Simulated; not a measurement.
# Rh4Mn2Sn2, a composed functional: a self-consistent calculation at fixed positions

Program: an electronic-structure code (development build), plane waves with its own PAW datasets. The cell is strained, with displaced atoms. It was generated, and needn't be a real material.

## Input

Lengths are in Å, energies in eV and positions fractional. Keys for the starting density, mixing and convergence are left out.

```yaml
crystal:
  lattice:
    - [-3.359455, 6.222773, 3.254103]
    - [3.144446, -0.016029, 3.071152]
    - [3.197106, 3.064556, -0.068688]
  atoms:
    - { symbol: Rh, position: [0.104844, 0.27386, 0.340028] }
    - { symbol: Rh, position: [0.618678, 0.841181, 0.278802] }
    - { symbol: Rh, position: [0.362159, 0.099729, 0.796983] }
    - { symbol: Rh, position: [0.817966, 0.670447, 0.743259] }
    - { symbol: Mn, position: [0.00667, 0.037436, 0.937634] }
    - { symbol: Mn, position: [0.481854, 0.462913, 0.033424] }
    - { symbol: Sn, position: [0.258817, 0.739572, 0.480522] }
    - { symbol: Sn, position: [0.7605, 0.242042, 0.508663] }
kpoints:
  mp_grid: { grid: [3, 5, 5], shift: [0.0, 0.5, 0.5] }
magnetization:
  spin_polarized: false
scf:
  occupations: { method: fermi_dirac }
  lower_state_search: "off"
hamiltonian:
  pseudopotentials: { kind: paw }
  xc: { exchange: { slater: 0.68, pbe: 0.32 }, correlation: pbesol }
basis:
  ecutwfc: 420
```

## Result

- Free energy: -44654.3227 eV per cell, -5581.7903 eV per atom (its zero depends on the PAW datasets)
- Energy extrapolated to zero smearing: -44654.0273 eV per cell
- Valence electrons: 126
- k-points at the start of the run: 38
- Spin: not polarised

Electrons near each atom are the smooth valence density's integral over a sphere (radii in Å: Rh 1.40, Mn 1.40, Sn 1.40). The spheres may overlap, only waves up to 11 Å⁻¹ are summed, and the values aren't ionic charges.

| Atom | Electrons |
|---|---|
| Rh 1 | 16.48 |
| Rh 2 | 16.29 |
| Rh 3 | 16.34 |
| Rh 4 | 16.50 |
| Mn 5 | 14.59 |
| Mn 6 | 14.46 |
| Sn 7 | 12.55 |
| Sn 8 | 12.72 |

Long-wave Fourier components of the smooth valence density, as its integral over the cell times exp(-iG·r), in electrons:

| h k l | d, Å | Re | Im |
|---|---|---|---|
| 1 0 0 | 7.464 | -2.58 | 1.20 |
| 0 1 1 | 3.794 | 0.64 | 2.48 |
| 0 1 0 | 3.747 | 8.94 | -3.61 |
| 1 0 1 | 3.741 | -9.09 | 2.60 |
| 2 0 0 | 3.732 | -2.18 | 1.19 |
| 0 0 1 | 3.671 | -2.69 | 2.99 |
| 1 -1 0 | 3.594 | 18.5 | 3.79 |
| 1 1 1 | 3.570 | 1.61 | 2.10 |
| 1 -1 -1 | 3.221 | -4.61 | -13.5 |
| 1 1 0 | 3.148 | -3.43 | -13.3 |
| 2 0 1 | 3.092 | -2.96 | 0.36 |
| 1 0 -1 | 2.977 | -4.09 | -6.79 |
| 2 -1 0 | 2.892 | 3.86 | 8.94 |
| 2 1 1 | 2.847 | -0.88 | 3.35 |

This state isn't known to be the ground state.
